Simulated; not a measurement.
# Ba6Cd4As8, a composed functional: a self-consistent calculation at fixed positions

Program: an electronic-structure code (development build), plane waves with its own PAW datasets. The cell is disordered. It was generated, and needn't be a real material.

## Input

Lengths are in Å, energies in eV and positions fractional. Keys for the starting density, mixing and convergence are left out.

```yaml
crystal:
  lattice:
    - [9.185434, -0.299201, -0.577128]
    - [1.240127, 5.961528, -6.095078]
    - [-0.371765, 2.46155, 7.992777]
  atoms:
    - { symbol: Ba, position: [0.070727, 0.147815, 0.284134] }
    - { symbol: Ba, position: [0.499608, 0.362004, 0.651409] }
    - { symbol: Ba, position: [0.675558, 0.657413, 0.406116] }
    - { symbol: Ba, position: [0.2597, 0.592569, 0.409267] }
    - { symbol: Ba, position: [0.051158, 0.020404, 0.761227] }
    - { symbol: Ba, position: [0.39198, 0.782596, 0.082314] }
    - { symbol: Cd, position: [0.016923, 0.712878, 0.140656] }
    - { symbol: Cd, position: [0.868558, 0.358312, 0.692207] }
    - { symbol: Cd, position: [0.059432, 0.620791, 0.745431] }
    - { symbol: Cd, position: [0.331347, 0.006661, 0.530043] }
    - { symbol: As, position: [0.919425, 0.400327, 0.103311] }
    - { symbol: As, position: [0.778545, 0.868196, 0.831614] }
    - { symbol: As, position: [0.734355, 0.669591, 0.978519] }
    - { symbol: As, position: [0.723727, 0.195565, 0.871257] }
    - { symbol: As, position: [0.72836, 0.161273, 0.33134] }
    - { symbol: As, position: [0.494231, 0.39156, 0.053469] }
    - { symbol: As, position: [0.479069, 0.944144, 0.828824] }
    - { symbol: As, position: [0.299778, 0.208156, 0.06024] }
kpoints:
  mp_grid: { grid: [2, 3, 3], shift: [0.0, 0.5, 0.0] }
magnetization:
  spin_polarized: false
scf:
  occupations: { method: fermi_dirac }
  lower_state_search: "off"
hamiltonian:
  pseudopotentials: { kind: paw }
  xc: { exchange: { pbe: 0.26, rpbe: 0.74 }, correlation: lyp }
basis:
  ecutwfc: 420
```

## Result

- Free energy: -107626.7642 eV per cell, -5979.2647 eV per atom (its zero depends on the PAW datasets)
- Energy extrapolated to zero smearing: -107626.5722 eV per cell
- Valence electrons: 260
- k-points at the start of the run: 10
- Spin: not polarised

Electrons near each atom are the smooth valence density's integral over a sphere (radii in Å: Ba 1.40, Cd 1.40, As 1.40). The spheres may overlap, only waves up to 11 Å⁻¹ are summed, and the values aren't ionic charges.

| Atom | Electrons |
|---|---|
| Ba 1 | 7.42 |
| Ba 2 | 7.43 |
| Ba 3 | 7.38 |
| Ba 4 | 7.42 |
| Ba 5 | 7.44 |
| Ba 6 | 7.42 |
| Cd 7 | 18.75 |
| Cd 8 | 18.75 |
| Cd 9 | 18.74 |
| Cd 10 | 18.81 |
| As 11 | 13.97 |
| As 12 | 14.00 |
| As 13 | 13.95 |
| As 14 | 13.97 |
| As 15 | 13.82 |
| As 16 | 14.04 |
| As 17 | 13.91 |
| As 18 | 14.02 |

Long-wave Fourier components of the smooth valence density, as its integral over the cell times exp(-iG·r), in electrons:

| h k l | d, Å | Re | Im |
|---|---|---|---|
| 1 0 0 | 9.074 | 13.0 | 23.1 |
| 0 1 0 | 7.504 | -3.45 | -7.21 |
| 0 0 1 | 7.346 | 41.4 | 24.8 |
| 0 1 -1 | 7.203 | -11.3 | -3.07 |
| 1 1 0 | 6.182 | -17.8 | -1.58 |
| 1 1 -1 | 6.145 | -19.2 | 31.9 |
| 1 0 -1 | 5.824 | 20.2 | 19.9 |
| 1 0 1 | 5.601 | -15.5 | 21.9 |
| 1 -1 0 | 5.452 | -38.3 | -32.4 |
| 1 -1 1 | 5.245 | 18.0 | -30.4 |
| 2 0 0 | 4.537 | -2.06 | 26.0 |
| 0 1 1 | 4.331 | -21.1 | 16.2 |
| 0 2 -1 | 4.244 | -9.50 | -11.3 |
| 0 1 -2 | 4.157 | 8.17 | -41.0 |

This state isn't known to be the ground state.
